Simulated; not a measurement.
# Rh4Th2, r2SCAN with spin-orbit coupling: a self-consistent calculation at fixed positions

Program: an electronic-structure code (development build), plane waves with its own PAW datasets. The cell is a known structure type with other elements put in, at an estimated volume. It was generated, and needn't be a real material.

## Input

Lengths are in Å, energies in eV and positions fractional. Keys for the starting density, mixing and convergence are left out.

```yaml
crystal:
  lattice:
    - [0.0, 3.732742, 3.732742]
    - [3.732742, 0.0, 3.732742]
    - [3.732742, 3.732742, 0.0]
  atoms:
    - { symbol: Rh, position: [0.625, 0.625, 0.625] }
    - { symbol: Rh, position: [0.125, 0.625, 0.625] }
    - { symbol: Rh, position: [0.625, 0.625, 0.125] }
    - { symbol: Rh, position: [0.625, 0.125, 0.625] }
    - { symbol: Th, position: [0.0, 0.0, 0.0] }
    - { symbol: Th, position: [0.25, 0.25, 0.25] }
kpoints:
  mp_grid: { grid: [4, 4, 4], shift: [0.0, 0.0, 0.0] }
magnetization:
  noncollinear: true
  spin_orbit: true
scf:
  occupations: { method: gaussian, width: 0.0485 }
hamiltonian:
  pseudopotentials: { kind: paw_fr }
  xc: r2scan
basis:
  ecutwfc: 500
```

## Result

- Free energy: -52064.8858 eV per cell, -8677.4810 eV per atom (its zero depends on the PAW datasets)
- Energy extrapolated to zero smearing: -52064.8816 eV per cell
- Valence electrons: 92
- k-points at the start of the run: 8
- Spin: spinor wavefunctions, with every site's spin moment under 0.01 μB

Electrons near each atom are the smooth valence density's integral over a sphere (radii in Å: Rh 1.40, Th 1.40). The spheres may overlap, only waves up to 11 Å⁻¹ are summed, and the values aren't ionic charges.

| Atom | Electrons |
|---|---|
| Rh 1 | 16.61 |
| Rh 2 | 16.61 |
| Rh 3 | 16.61 |
| Rh 4 | 16.61 |
| Th 5 | 8.74 |
| Th 6 | 8.74 |

Long-wave Fourier components of the smooth valence density, as the integral over the cell of the density times exp(-iG·r), in electrons:

| h k l | d, Å | Re | Im |
|---|---|---|---|
| 0 1 0 | 4.310 | -12.4 | 12.4 |
| 1 0 0 | 4.310 | -12.4 | 12.4 |
| 1 1 1 | 4.310 | -12.4 | -12.4 |
| 0 0 1 | 4.310 | -12.4 | 12.4 |
| 0 1 -1 | 2.639 | 5.52 | 0.00 |
| 1 0 -1 | 2.639 | 5.52 | 0.00 |
| 1 1 2 | 2.639 | 5.52 | 0.00 |
| 1 2 1 | 2.639 | 5.52 | 0.00 |
| 1 -1 0 | 2.639 | 5.52 | 0.00 |
| 2 1 1 | 2.639 | 5.52 | 0.00 |
| 2 2 1 | 2.251 | 12.9 | -12.9 |
| 0 1 2 | 2.251 | 12.9 | 12.9 |
| 0 2 1 | 2.251 | 12.9 | 12.9 |
| 1 0 2 | 2.251 | 12.9 | 12.9 |

This state isn't known to be the ground state.
